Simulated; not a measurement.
# SLi2, a composed functional: a self-consistent calculation at fixed positions

Program: an electronic-structure code (development build), plane waves with its own PAW datasets. The cell is a known structure type with other elements put in, at an estimated volume. It was generated, and needn't be a real material.

## Input

Lengths are in Å, energies in eV and positions fractional. Keys for the starting density, mixing and convergence are left out.

```yaml
crystal:
  lattice:
    - [0.0, 3.03067, 3.03067]
    - [3.03067, 0.0, 3.03067]
    - [3.03067, 3.03067, 0.0]
  atoms:
    - { symbol: S, position: [0.0, 0.0, 0.0] }
    - { symbol: Li, position: [0.25, 0.25, 0.25] }
    - { symbol: Li, position: [0.75, 0.75, 0.75] }
kpoints:
  mp_grid: { grid: [5, 5, 5], shift: [0.0, 0.0, 0.0] }
magnetization:
  spin_polarized: false
scf:
  occupations: { method: fermi_dirac, width: 0.0162 }
  lower_state_search: "off"
hamiltonian:
  pseudopotentials: { kind: paw }
  xc: { exchange: pbe, correlation: lyp }
basis:
  ecutwfc: 420
```

## Result

- Free energy: -1316.7693 eV per cell, -438.9231 eV per atom (its zero depends on the PAW datasets)
- Energy extrapolated to zero smearing: -1316.7693 eV per cell
- Valence electrons: 12
- k-points at the start of the run: 10
- Spin: not polarised

Electrons near each atom are the smooth valence density's integral over a sphere (radii in Å: S 1.32, Li 1.40). The spheres may overlap, only waves up to 11 Å⁻¹ are summed, and the values aren't ionic charges.

| Atom | Electrons |
|---|---|
| S 1 | 5.33 |
| Li 2 | 2.61 |
| Li 3 | 2.61 |

Long-wave Fourier components of the smooth valence density, as its integral over the cell times exp(-iG·r), in electrons:

| h k l | d, Å | Re | Im |
|---|---|---|---|
| 0 0 1 | 3.499 | 3.44 | 0.00 |
| 0 1 0 | 3.499 | 3.44 | 0.00 |
| 1 0 0 | 3.499 | 3.44 | 0.00 |
| 1 1 1 | 3.499 | 3.44 | 0.00 |
| 0 1 1 | 3.031 | -0.96 | 0.00 |
| 1 0 1 | 3.031 | -0.96 | 0.00 |
| 1 1 0 | 3.031 | -0.96 | 0.00 |
| 1 2 1 | 2.143 | 4.14 | 0.00 |
| 2 1 1 | 2.143 | 4.14 | 0.00 |
| 0 1 -1 | 2.143 | 4.14 | 0.00 |
| 1 0 -1 | 2.143 | 4.14 | 0.00 |
| 1 1 2 | 2.143 | 4.14 | 0.00 |
| 1 -1 0 | 2.143 | 4.14 | 0.00 |
| 1 1 -1 | 1.828 | 0.40 | 0.00 |

This state isn't known to be the ground state.
